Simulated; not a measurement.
# Y2Cl2Mo2O8, PBE: a self-consistent calculation at fixed positions

Program: an electronic-structure code (development build), plane waves with its own PAW datasets. The cell is strained, with displaced atoms. It was generated, and needn't be a real material.

## Input

Lengths are in Å, energies in eV and positions fractional. Keys for the starting density, mixing and convergence are left out.

```yaml
crystal:
  lattice:
    - [4.958037, 3.53429, 0.12496]
    - [5.017479, -3.618341, 0.112805]
    - [1.813053, -0.027542, -6.682997]
  atoms:
    - { symbol: "Y", position: [0.219035, 0.220467, 0.880077] }
    - { symbol: "Y", position: [0.780984, 0.77691, 0.11997] }
    - { symbol: Cl, position: [0.017964, 0.002185, 0.232539] }
    - { symbol: Cl, position: [0.989305, 0.997499, 0.767364] }
    - { symbol: Mo, position: [0.361143, 0.361858, 0.268925] }
    - { symbol: Mo, position: [0.634937, 0.631915, 0.724437] }
    - { symbol: O, position: [0.290926, 0.297086, 0.526921] }
    - { symbol: O, position: [0.69754, 0.704405, 0.467266] }
    - { symbol: O, position: [0.460872, 0.45772, 0.799218] }
    - { symbol: O, position: [0.534881, 0.548956, 0.199335] }
    - { symbol: O, position: [0.506943, 0.888691, 0.848104] }
    - { symbol: O, position: [0.109012, 0.49036, 0.146151] }
    - { symbol: O, position: [0.49408, 0.11562, 0.161039] }
    - { symbol: O, position: [0.899774, 0.509522, 0.850211] }
kpoints:
  mp_grid: { grid: [3, 3, 3], shift: [0.5, 0.5, 0.5] }
magnetization:
  spin_polarized: false
scf:
  occupations: { method: gaussian, width: 0.0105 }
  lower_state_search: "off"
hamiltonian:
  pseudopotentials: { kind: paw }
  xc: pbe
basis:
  ecutwfc: 420
```

## Result

- Free energy: -24322.9233 eV per cell, -1737.3517 eV per atom (its zero depends on the PAW datasets)
- Energy extrapolated to zero smearing: -24322.9233 eV per cell
- Valence electrons: 112
- k-points at the start of the run: 14
- Spin: not polarised

Electrons near each atom are the smooth valence density's integral over a sphere (radii in Å: Y 1.40, Cl 1.28, Mo 1.40, O 0.95). The spheres may overlap, only waves up to 11 Å⁻¹ are summed, and the values aren't ionic charges.

| Atom | Electrons |
|---|---|
| Y 1 | 8.90 |
| Y 2 | 8.87 |
| Cl 3 | 6.27 |
| Cl 4 | 6.28 |
| Mo 5 | 14.64 |
| Mo 6 | 14.34 |
| O 7 | 5.74 |
| O 8 | 5.75 |
| O 9 | 5.83 |
| O 10 | 5.77 |
| O 11 | 5.74 |
| O 12 | 5.80 |
| O 13 | 5.84 |
| O 14 | 5.74 |

Long-wave Fourier components of the smooth valence density, as its integral over the cell times exp(-iG·r), in electrons:

| h k l | d, Å | Re | Im |
|---|---|---|---|
| 0 0 1 | 6.724 | 16.6 | -0.38 |
| 0 1 0 | 5.796 | -16.9 | -0.13 |
| 1 0 0 | 5.713 | -16.1 | -0.94 |
| 1 1 0 | 4.845 | -23.4 | -0.44 |
| 0 1 1 | 4.746 | -3.93 | -0.33 |
| 1 0 1 | 4.683 | -3.50 | 0.06 |
| 1 1 1 | 4.469 | 19.8 | 1.26 |
| 0 1 -1 | 4.104 | 9.18 | 0.23 |
| 1 0 -1 | 4.085 | 11.0 | -0.75 |
| 1 -1 0 | 3.576 | 43.6 | 0.46 |
| 1 1 -1 | 3.549 | -28.5 | -0.03 |
| 0 0 2 | 3.362 | -28.4 | -0.26 |
| 1 -1 -1 | 3.162 | -7.04 | 0.28 |
| 1 -1 1 | 3.152 | -7.89 | -0.38 |

This state isn't known to be the ground state.
